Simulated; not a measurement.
# Ir4S8, PBE: a self-consistent calculation at fixed positions

Program: an electronic-structure code (development build), plane waves with its own PAW datasets. The cell is a known structure type with other elements put in, at an estimated volume. It was generated, and needn't be a real material.

## Input

Lengths are in Å, energies in eV and positions fractional. Keys for the starting density, mixing and convergence are left out.

```yaml
crystal:
  lattice:
    - [5.674463, 0.0, 0.0]
    - [0.0, 5.674463, 0.0]
    - [0.0, 0.0, 5.674463]
  atoms:
    - { symbol: Ir, position: [0.0, 0.0, 0.0] }
    - { symbol: Ir, position: [0.5, 0.0, 0.5] }
    - { symbol: Ir, position: [0.5, 0.5, 0.0] }
    - { symbol: Ir, position: [0.0, 0.5, 0.5] }
    - { symbol: S, position: [0.38, 0.38, 0.38] }
    - { symbol: S, position: [0.12, 0.62, 0.88] }
    - { symbol: S, position: [0.88, 0.12, 0.62] }
    - { symbol: S, position: [0.62, 0.88, 0.12] }
    - { symbol: S, position: [0.62, 0.62, 0.62] }
    - { symbol: S, position: [0.88, 0.38, 0.12] }
    - { symbol: S, position: [0.12, 0.88, 0.38] }
    - { symbol: S, position: [0.38, 0.12, 0.88] }
kpoints:
  mp_grid: { grid: [3, 3, 3], shift: [0.5, 0.5, 0.5] }
magnetization:
  spin_polarized: false
scf:
  occupations: { method: fermi_dirac, width: 0.0228 }
  lower_state_search: "off"
hamiltonian:
  pseudopotentials: { kind: paw }
  xc: pbe
basis:
  ecutwfc: 420
```

## Result

- Free energy: -54960.8057 eV per cell, -4580.0671 eV per atom (its zero depends on the PAW datasets)
- Energy extrapolated to zero smearing: -54960.7964 eV per cell
- Valence electrons: 116
- k-points at the start of the run: 4
- Spin: not polarised

Electrons near each atom are the smooth valence density's integral over a sphere (radii in Å: Ir 1.40, S 1.32). The spheres may overlap, only waves up to 11 Å⁻¹ are summed, and the values aren't ionic charges.

| Atom | Electrons |
|---|---|
| Ir 1 | 16.32 |
| Ir 2 | 16.32 |
| Ir 3 | 16.32 |
| Ir 4 | 16.32 |
| S 5 | 5.60 |
| S 6 | 5.60 |
| S 7 | 5.60 |
| S 8 | 5.60 |
| S 9 | 5.60 |
| S 10 | 5.60 |
| S 11 | 5.60 |
| S 12 | 5.60 |

Long-wave Fourier components of the smooth valence density, as its integral over the cell times exp(-iG·r), in electrons:

| h k l | d, Å | Re | Im |
|---|---|---|---|
| 1 1 1 | 3.276 | 33.9 | 0.00 |
| 1 1 -1 | 3.276 | 33.9 | 0.00 |
| 1 -1 1 | 3.276 | 33.9 | 0.00 |
| 1 -1 -1 | 3.276 | 33.9 | 0.00 |
| 0 0 2 | 2.837 | 38.6 | 0.00 |
| 0 2 0 | 2.837 | 38.6 | 0.00 |
| 2 0 0 | 2.837 | 38.6 | 0.00 |
| 0 2 1 | 2.538 | 9.86 | 0.00 |
| 0 2 -1 | 2.538 | -9.86 | 0.00 |
| 1 0 2 | 2.538 | 9.86 | 0.00 |
| 1 0 -2 | 2.538 | -9.86 | 0.00 |
| 2 1 0 | 2.538 | 9.86 | 0.00 |
| 2 -1 0 | 2.538 | -9.86 | 0.00 |
| 1 2 1 | 2.317 | -5.65 | 0.00 |

This state isn't known to be the ground state.
